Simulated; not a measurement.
# O12Sr4Cu2W2B8Ba6P2, r2SCAN: a self-consistent calculation at fixed positions

Program: an electronic-structure code (development build), plane waves with its own PAW datasets. The cell is a stack of two films. It was generated, and needn't be a real material.

## Input

Lengths are in Å, energies in eV and positions fractional. Keys for the starting density, mixing and convergence are left out.

```yaml
crystal:
  lattice:
    - [5.410611, 0.030323, 0.022777]
    - [2.732417, 5.023523, -0.003121]
    - [0.097011, -0.069119, 23.121435]
  atoms:
    - { symbol: O, position: [0.509045, 0.326697, 0.023878] }
    - { symbol: O, position: [0.215285, 0.919415, 0.22588] }
    - { symbol: O, position: [0.898672, 0.562973, 0.135295] }
    - { symbol: O, position: [0.60307, 0.149827, 0.337346] }
    - { symbol: Sr, position: [0.377017, 0.592871, 0.130006] }
    - { symbol: Sr, position: [0.090687, 0.170197, 0.331421] }
    - { symbol: Sr, position: [0.029327, 0.290895, 0.030342] }
    - { symbol: Sr, position: [0.730554, 0.8861, 0.230565] }
    - { symbol: O, position: [0.475046, 0.824526, 0.038726] }
    - { symbol: O, position: [0.179872, 0.400076, 0.237825] }
    - { symbol: O, position: [0.001255, 0.771973, 0.021328] }
    - { symbol: O, position: [0.707553, 0.360054, 0.221368] }
    - { symbol: O, position: [0.944509, 0.059222, 0.123405] }
    - { symbol: O, position: [0.638215, 0.653735, 0.322818] }
    - { symbol: O, position: [0.405753, 0.112454, 0.138534] }
    - { symbol: O, position: [0.113325, 0.700892, 0.340002] }
    - { symbol: Cu, position: [0.709278, 0.935331, 0.081314] }
    - { symbol: Cu, position: [0.410173, 0.527669, 0.281391] }
    - { symbol: W, position: [0.05814, 0.233894, 0.18069] }
    - { symbol: W, position: [0.76655, 0.825886, 0.380837] }
    - { symbol: B, position: [0.785548, 0.189387, 0.662296] }
    - { symbol: B, position: [0.744314, 0.707791, 0.943372] }
    - { symbol: B, position: [0.224055, 0.187999, 0.661127] }
    - { symbol: B, position: [0.743801, 0.138948, 0.941947] }
    - { symbol: B, position: [0.786917, 0.630201, 0.662285] }
    - { symbol: B, position: [0.306908, 0.14275, 0.940985] }
    - { symbol: B, position: [0.60454, 0.996954, 0.942639] }
    - { symbol: B, position: [0.931688, 0.328359, 0.662383] }
    - { symbol: Ba, position: [0.590714, 0.003488, 0.576829] }
    - { symbol: Ba, position: [0.929925, 0.337709, 0.857985] }
    - { symbol: Ba, position: [0.604962, 0.991975, 0.747496] }
    - { symbol: Ba, position: [0.929949, 0.330817, 0.465417] }
    - { symbol: Ba, position: [0.275742, 0.66718, 0.662595] }
    - { symbol: Ba, position: [0.271197, 0.667819, 0.943813] }
    - { symbol: P, position: [0.263311, 0.670414, 0.520321] }
    - { symbol: P, position: [0.260967, 0.678781, 0.803946] }
kpoints:
  mp_grid: { grid: [4, 4, 1], shift: [0.0, 0.5, 0.5] }
magnetization:
  spin_polarized: false
scf:
  occupations: { method: fermi_dirac }
  lower_state_search: "off"
hamiltonian:
  pseudopotentials: { kind: paw }
  xc: r2scan
basis:
  ecutwfc: 500
```

## Result

- Free energy: -93650.2763 eV per cell, -2601.3966 eV per atom (its zero depends on the PAW datasets)
- Energy extrapolated to zero smearing: -93649.9791 eV per cell
- Valence electrons: 272
- k-points at the start of the run: 8
- Spin: not polarised

Electrons near each atom are the smooth valence density's integral over a sphere (radii in Å: O 0.95, Sr 1.40, Cu 1.40, W 1.40, B 1.15, Ba 1.40, P 1.39). The spheres may overlap, only waves up to 11 Å⁻¹ are summed, and the values aren't ionic charges.

| Atom | Electrons |
|---|---|
| O 1 | 5.50 |
| O 2 | 5.78 |
| O 3 | 5.74 |
| O 4 | 5.67 |
| Sr 5 | 8.00 |
| Sr 6 | 8.01 |
| Sr 7 | 8.10 |
| Sr 8 | 7.99 |
| O 9 | 5.52 |
| O 10 | 5.78 |
| O 11 | 5.61 |
| O 12 | 5.78 |
| O 13 | 5.76 |
| O 14 | 5.68 |
| O 15 | 5.77 |
| O 16 | 5.70 |
| Cu 17 | 18.97 |
| Cu 18 | 18.97 |
| W 19 | 13.50 |
| W 20 | 12.72 |
| B 21 | 3.10 |
| B 22 | 2.85 |
| B 23 | 3.08 |
| B 24 | 3.02 |
| B 25 | 2.88 |
| B 26 | 3.00 |
| B 27 | 4.30 |
| B 28 | 4.26 |
| Ba 29 | 7.49 |
| Ba 30 | 7.49 |
| Ba 31 | 7.48 |
| Ba 32 | 7.38 |
| Ba 33 | 7.52 |
| Ba 34 | 7.64 |
| P 35 | 4.21 |
| P 36 | 4.30 |

Long-wave Fourier components of the smooth valence density, as its integral over the cell times exp(-iG·r), in electrons:

| h k l | d, Å | Re | Im |
|---|---|---|---|
| 0 0 1 | 23.120 | 38.0 | -75.5 |
| 0 0 2 | 11.560 | -22.1 | -24.1 |
| 0 0 3 | 7.707 | 29.8 | 1.75 |
| 0 0 4 | 5.780 | -5.97 | -14.8 |
| 0 1 0 | 5.008 | 6.24 | 7.80 |
| 0 1 -1 | 4.901 | 10.9 | -8.38 |
| 0 1 1 | 4.888 | 9.97 | 1.80 |
| 1 1 0 | 4.782 | -6.02 | 13.0 |
| 1 0 0 | 4.738 | -3.81 | 11.2 |
| 1 1 1 | 4.688 | -0.89 | 1.86 |
| 1 1 -1 | 4.679 | -7.73 | 4.80 |
| 1 0 1 | 4.651 | 4.20 | 2.13 |
| 1 0 -1 | 4.633 | -1.10 | 1.11 |
| 0 0 5 | 4.624 | -15.7 | -3.40 |

This state isn't known to be the ground state.
